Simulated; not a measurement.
# HoGa3, PBE: a self-consistent calculation at fixed positions

Program: an electronic-structure code (development build), plane waves with its own PAW datasets. The cell is a known structure type with other elements put in, then strained and with its atoms displaced. It was generated, and needn't be a real material.

## Input

Lengths are in Å, energies in eV and positions fractional. Keys for the starting density, mixing and convergence are left out.

```yaml
crystal:
  lattice:
    - [4.188, 0.000372, -0.012796]
    - [0.000372, 4.185714, -0.006239]
    - [-0.012796, -0.006239, 4.202393]
  atoms:
    - { symbol: Ho, position: [0.005944, 0.055173, 0.024208] }
    - { symbol: Ga, position: [0.972182, 0.526486, 0.50946] }
    - { symbol: Ga, position: [0.448345, 0.990134, 0.480974] }
    - { symbol: Ga, position: [0.543109, 0.497233, 0.027429] }
kpoints:
  mp_grid: { grid: [4, 4, 4], shift: [0.5, 0.0, 0.5] }
magnetization:
  spin_polarized: false
scf:
  occupations: { method: fermi_dirac }
  lower_state_search: "off"
hamiltonian:
  pseudopotentials: { kind: paw }
  xc: pbe
basis:
  ecutwfc: 420
```

## Result

- Free energy: -22667.6033 eV per cell, -5666.9008 eV per atom (its zero depends on the PAW datasets)
- Energy extrapolated to zero smearing: -22667.2956 eV per cell
- Valence electrons: 60
- k-points at the start of the run: 32
- Spin: not polarised

Electrons near each atom are the smooth valence density's integral over a sphere (radii in Å: Ho 1.40, Ga 1.40). The spheres may overlap, only waves up to 11 Å⁻¹ are summed, and the values aren't ionic charges.

| Atom | Electrons |
|---|---|
| Ho 1 | 19.18 |
| Ga 2 | 12.05 |
| Ga 3 | 12.05 |
| Ga 4 | 12.09 |

Long-wave Fourier components of the smooth valence density, as its integral over the cell times exp(-iG·r), in electrons:

| h k l | d, Å | Re | Im |
|---|---|---|---|
| 0 0 1 | 4.202 | 5.59 | -4.96 |
| 1 0 0 | 4.188 | 6.60 | 0.67 |
| 0 1 0 | 4.186 | 4.98 | -3.39 |
| 1 0 -1 | 2.975 | 4.42 | 2.20 |
| 0 1 -1 | 2.970 | 4.28 | -4.75 |
| 0 1 1 | 2.961 | 2.77 | -8.72 |
| 1 1 0 | 2.961 | 3.80 | -10.8 |
| 1 -1 0 | 2.960 | 4.20 | -3.86 |
| 1 0 1 | 2.957 | 4.18 | 4.19 |
| 1 1 -1 | 2.428 | 34.7 | -0.63 |
| 1 -1 -1 | 2.423 | 33.3 | 8.37 |
| 1 -1 1 | 2.418 | 33.3 | 3.42 |
| 1 1 1 | 2.413 | 31.8 | -5.62 |
| 0 0 2 | 2.101 | 30.3 | -4.56 |

This state isn't known to be the ground state.
